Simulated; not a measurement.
# Ag2Sb2Ba2, PBE: a self-consistent calculation at fixed positions

Program: an electronic-structure code (development build), plane waves with its own PAW datasets. The cell matches entry 1509224 of the Crystallography Open Database, at 0.989 times its volume per atom.

## Input

Lengths are in Å, energies in eV and positions fractional. Keys for the starting density, mixing and convergence are left out.

```yaml
crystal:
  lattice:
    - [2.409834, 4.17395, 0.0]
    - [-2.409834, 4.17395, 0.0]
    - [0.0, 0.0, 9.144116]
  atoms:
    - { symbol: Ag, position: [0.0, 0.0, 0.0] }
    - { symbol: Ag, position: [0.0, 0.0, 0.5] }
    - { symbol: Sb, position: [0.3333, 0.3334, 0.75] }
    - { symbol: Sb, position: [0.6666, 0.6667, 0.25] }
    - { symbol: Ba, position: [0.3333, 0.3334, 0.25] }
    - { symbol: Ba, position: [0.6666, 0.6667, 0.75] }
kpoints:
  mp_grid: { grid: [4, 4, 2], shift: [0.0, 0.0, 0.5] }
magnetization:
  spin_polarized: false
scf:
  occupations: { method: methfessel_paxton, width: 0.0992 }
  lower_state_search: "off"
hamiltonian:
  pseudopotentials: { kind: paw }
  xc: pbe
basis:
  ecutwfc: 420
```

## Result

- Free energy: -40045.7968 eV per cell, -6674.2995 eV per atom (its zero depends on the PAW datasets)
- Energy extrapolated to zero smearing: -40045.7966 eV per cell
- Valence electrons: 88
- k-points at the start of the run: 7
- Spin: not polarised

Electrons near each atom are the smooth valence density's integral over a sphere (radii in Å: Ag 1.40, Sb 1.40, Ba 1.40). The spheres may overlap, only waves up to 11 Å⁻¹ are summed, and the values aren't ionic charges.

| Atom | Electrons |
|---|---|
| Ag 1 | 17.89 |
| Ag 2 | 17.89 |
| Sb 3 | 13.33 |
| Sb 4 | 13.33 |
| Ba 5 | 7.64 |
| Ba 6 | 7.64 |

Long-wave Fourier components of the smooth valence density, as its integral over the cell times exp(-iG·r), in electrons:

| h k l | d, Å | Re | Im |
|---|---|---|---|
| 0 0 2 | 4.572 | -4.08 | 0.00 |
| 0 1 0 | 4.174 | 13.9 | 0.01 |
| 1 0 0 | 4.174 | 13.9 | -0.01 |
| 1 1 0 | 4.174 | 13.9 | 0.00 |
| 0 1 1 | 3.797 | 9.86 | 0.00 |
| 0 1 -1 | 3.797 | -9.86 | 0.00 |
| 1 0 1 | 3.797 | 9.86 | 0.00 |
| 1 0 -1 | 3.797 | -9.86 | 0.00 |
| 1 1 1 | 3.797 | -9.86 | 0.00 |
| 1 1 -1 | 3.797 | 9.86 | 0.00 |
| 0 1 2 | 3.083 | 38.5 | 0.00 |
| 0 1 -2 | 3.083 | 38.5 | 0.00 |
| 1 0 2 | 3.083 | 38.5 | 0.00 |
| 1 0 -2 | 3.083 | 38.5 | 0.00 |

This state isn't known to be the ground state.
